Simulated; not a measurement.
# Sn4Nb2, a composed functional: a self-consistent calculation at fixed positions

Program: an electronic-structure code (development build), plane waves with its own PAW datasets. The cell is a known structure type with other elements put in, then strained and with its atoms displaced. It was generated, and needn't be a real material.

## Input

Lengths are in Å, energies in eV and positions fractional. Keys for the starting density, mixing and convergence are left out.

```yaml
crystal:
  lattice:
    - [3.952162, -0.094687, 0.016959]
    - [2.163178, -8.220105, 0.100273]
    - [-0.01683, 0.046104, -4.038425]
  atoms:
    - { symbol: Sn, position: [0.759662, 0.510707, 0.71561] }
    - { symbol: Sn, position: [0.26854, 0.503805, 0.267543] }
    - { symbol: Nb, position: [0.020214, 0.773934, 0.830194] }
    - { symbol: Nb, position: [0.927922, 0.234504, 0.235755] }
    - { symbol: Sn, position: [0.433271, 0.094421, 0.771407] }
    - { symbol: Sn, position: [0.516593, 0.875687, 0.231696] }
kpoints:
  mp_grid: { grid: [5, 3, 5], shift: [0.5, 0.0, 0.5] }
magnetization:
  spin_polarized: false
scf:
  occupations: { method: cold, width: 0.2 }
  lower_state_search: "off"
hamiltonian:
  pseudopotentials: { kind: paw }
  xc: { exchange: r2scan, correlation: pbe }
basis:
  ecutwfc: 500
```

## Result

- Free energy: -33276.7606 eV per cell, -5546.1268 eV per atom (its zero depends on the PAW datasets)
- Energy extrapolated to zero smearing: -33276.7618 eV per cell
- Valence electrons: 82
- k-points at the start of the run: 38
- Spin: not polarised

Electrons near each atom are the smooth valence density's integral over a sphere (radii in Å: Sn 1.40, Nb 1.40). The spheres may overlap, only waves up to 11 Å⁻¹ are summed, and the values aren't ionic charges.

| Atom | Electrons |
|---|---|
| Sn 1 | 12.53 |
| Sn 2 | 12.52 |
| Nb 3 | 11.41 |
| Nb 4 | 11.18 |
| Sn 5 | 12.46 |
| Sn 6 | 12.56 |

Long-wave Fourier components of the smooth valence density, as its integral over the cell times exp(-iG·r), in electrons:

| h k l | d, Å | Re | Im |
|---|---|---|---|
| 0 1 0 | 8.164 | -2.99 | 2.94 |
| 0 2 0 | 4.082 | 6.75 | -0.17 |
| 0 0 1 | 4.038 | 4.43 | -1.24 |
| 1 1 0 | 3.880 | -10.5 | -3.49 |
| 1 0 0 | 3.798 | -3.00 | -0.27 |
| 0 1 -1 | 3.652 | 9.22 | 1.56 |
| 0 1 1 | 3.587 | 1.92 | 4.65 |
| 1 2 0 | 3.270 | -19.8 | -4.05 |
| 1 -1 0 | 3.128 | -11.2 | -1.18 |
| 0 2 -1 | 2.903 | -18.9 | -2.57 |
| 0 2 1 | 2.839 | 7.15 | 4.46 |
| 1 1 -1 | 2.816 | 1.16 | 8.27 |
| 1 1 1 | 2.780 | -2.11 | -2.43 |
| 1 0 -1 | 2.769 | 9.53 | -3.02 |

This state isn't known to be the ground state.
